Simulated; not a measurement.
# YGd3, r2SCAN: a self-consistent calculation at fixed positions

Program: an electronic-structure code (development build), plane waves with its own PAW datasets. The cell is a known structure type with other elements put in, then strained and with its atoms displaced. It was generated, and needn't be a real material.

## Input

Lengths are in Å, energies in eV and positions fractional. Keys for the starting density, mixing and convergence are left out.

```yaml
crystal:
  lattice:
    - [4.925278, 0.021185, 0.030752]
    - [0.021185, 4.622581, -0.062605]
    - [0.030752, -0.062605, 4.836862]
  atoms:
    - { symbol: "Y", position: [0.999095, 0.004008, 0.007921] }
    - { symbol: Gd, position: [0.982556, 0.472598, 0.472714] }
    - { symbol: Gd, position: [0.516911, 0.014512, 0.518011] }
    - { symbol: Gd, position: [0.469399, 0.504617, 0.994768] }
kpoints:
  mp_grid: { grid: [4, 4, 4], shift: [0.0, 0.0, 0.5] }
magnetization:
  spin_polarized: false
scf:
  occupations: { method: fermi_dirac, width: 0.0222 }
  lower_state_search: standard
hamiltonian:
  pseudopotentials: { kind: paw }
  xc: r2scan
basis:
  ecutwfc: 500
```

## Result

- Free energy: -31873.3905 eV per cell, -7968.3476 eV per atom (its zero depends on the PAW datasets)
- Energy extrapolated to zero smearing: -31873.3851 eV per cell
- Valence electrons: 65
- k-points at the start of the run: 32
- Spin: not polarised

Electrons near each atom are the smooth valence density's integral over a sphere (radii in Å: Y 1.40, Gd 1.40). The spheres may overlap, only waves up to 11 Å⁻¹ are summed, and the values aren't ionic charges.

| Atom | Electrons |
|---|---|
| Y 1 | 9.01 |
| Gd 2 | 16.02 |
| Gd 3 | 16.01 |
| Gd 4 | 16.00 |

Long-wave Fourier components of the smooth valence density, as its integral over the cell times exp(-iG·r), in electrons:

| h k l | d, Å | Re | Im |
|---|---|---|---|
| 1 0 0 | 4.925 | -6.04 | 0.39 |
| 0 0 1 | 4.835 | -6.00 | -0.75 |
| 0 1 0 | 4.621 | -6.05 | -3.46 |
| 1 0 1 | 3.473 | -5.23 | -8.64 |
| 1 0 -1 | 3.428 | -5.49 | -0.70 |
| 0 1 -1 | 3.386 | -5.60 | 0.62 |
| 1 1 0 | 3.385 | -5.10 | 0.81 |
| 1 -1 0 | 3.355 | -5.88 | 3.55 |
| 0 1 1 | 3.297 | -6.02 | 5.58 |
| 1 -1 1 | 2.793 | 33.8 | 2.20 |
| 1 1 -1 | 2.787 | 34.0 | 1.67 |
| 1 1 1 | 2.759 | 32.2 | 2.86 |
| 1 -1 -1 | 2.721 | 32.9 | 0.88 |
| 2 0 0 | 2.462 | 29.1 | 3.37 |

This state isn't known to be the ground state.
